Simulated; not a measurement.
# HSnGaCa, a composed functional: a self-consistent calculation at fixed positions

Program: an electronic-structure code (development build), plane waves with its own PAW datasets. The cell is strained, with displaced atoms. It was generated, and needn't be a real material.

## Input

Lengths are in Å, energies in eV and positions fractional. Keys for the starting density, mixing and convergence are left out.

```yaml
crystal:
  lattice:
    - [2.186067, 3.953355, 0.073993]
    - [-2.120204, 3.915329, -0.049674]
    - [0.140099, 0.015906, 4.809441]
  atoms:
    - { symbol: H, position: [0.651779, 0.666662, 0.959297] }
    - { symbol: Sn, position: [0.307916, 0.362972, 0.460115] }
    - { symbol: Ga, position: [0.658173, 0.671818, 0.636312] }
    - { symbol: Ca, position: [0.004841, 0.995576, 0.992439] }
kpoints:
  mp_grid: { grid: [5, 5, 4], shift: [0.5, 0.5, 0.0] }
magnetization:
  spin_polarized: false
scf:
  occupations: { method: methfessel_paxton, width: 0.0615 }
  lower_state_search: "off"
hamiltonian:
  pseudopotentials: { kind: paw }
  xc: { exchange: { rpbe: 0.25, slater: 0.75 }, correlation: lyp }
basis:
  ecutwfc: 420
```

## Result

- Free energy: -11359.6270 eV per cell, -2839.9067 eV per atom (its zero depends on the PAW datasets)
- Energy extrapolated to zero smearing: -11359.6270 eV per cell
- Valence electrons: 38
- k-points at the start of the run: 51
- Spin: not polarised

Electrons near each atom are the smooth valence density's integral over a sphere (radii in Å: H 0.66, Sn 1.40, Ga 1.40, Ca 1.40). The spheres may overlap, only waves up to 11 Å⁻¹ are summed, and the values aren't ionic charges.

| Atom | Electrons |
|---|---|
| H 1 | 0.68 |
| Sn 2 | 12.39 |
| Ga 3 | 12.34 |
| Ca 4 | 8.41 |

Long-wave Fourier components of the smooth valence density, as its integral over the cell times exp(-iG·r), in electrons:

| h k l | d, Å | Re | Im |
|---|---|---|---|
| 0 0 1 | 4.803 | -9.57 | 6.19 |
| 1 1 0 | 3.934 | -3.36 | -1.00 |
| 1 0 0 | 3.801 | -2.96 | -0.20 |
| 0 1 0 | 3.747 | -4.97 | 2.43 |
| 1 0 1 | 3.062 | 3.51 | -0.03 |
| 1 1 1 | 3.052 | 20.2 | -4.53 |
| 1 1 -1 | 3.035 | 3.97 | -0.24 |
| 0 1 -1 | 3.025 | 21.1 | 3.20 |
| 1 0 -1 | 2.905 | 18.5 | 5.39 |
| 0 1 1 | 2.888 | 5.16 | -0.35 |
| 0 0 2 | 2.402 | 9.57 | -4.04 |
| 2 1 0 | 2.256 | 18.2 | 1.33 |
| 1 2 0 | 2.222 | 17.9 | -1.19 |
| 1 -1 0 | 2.150 | 17.0 | 2.37 |

This state isn't known to be the ground state.
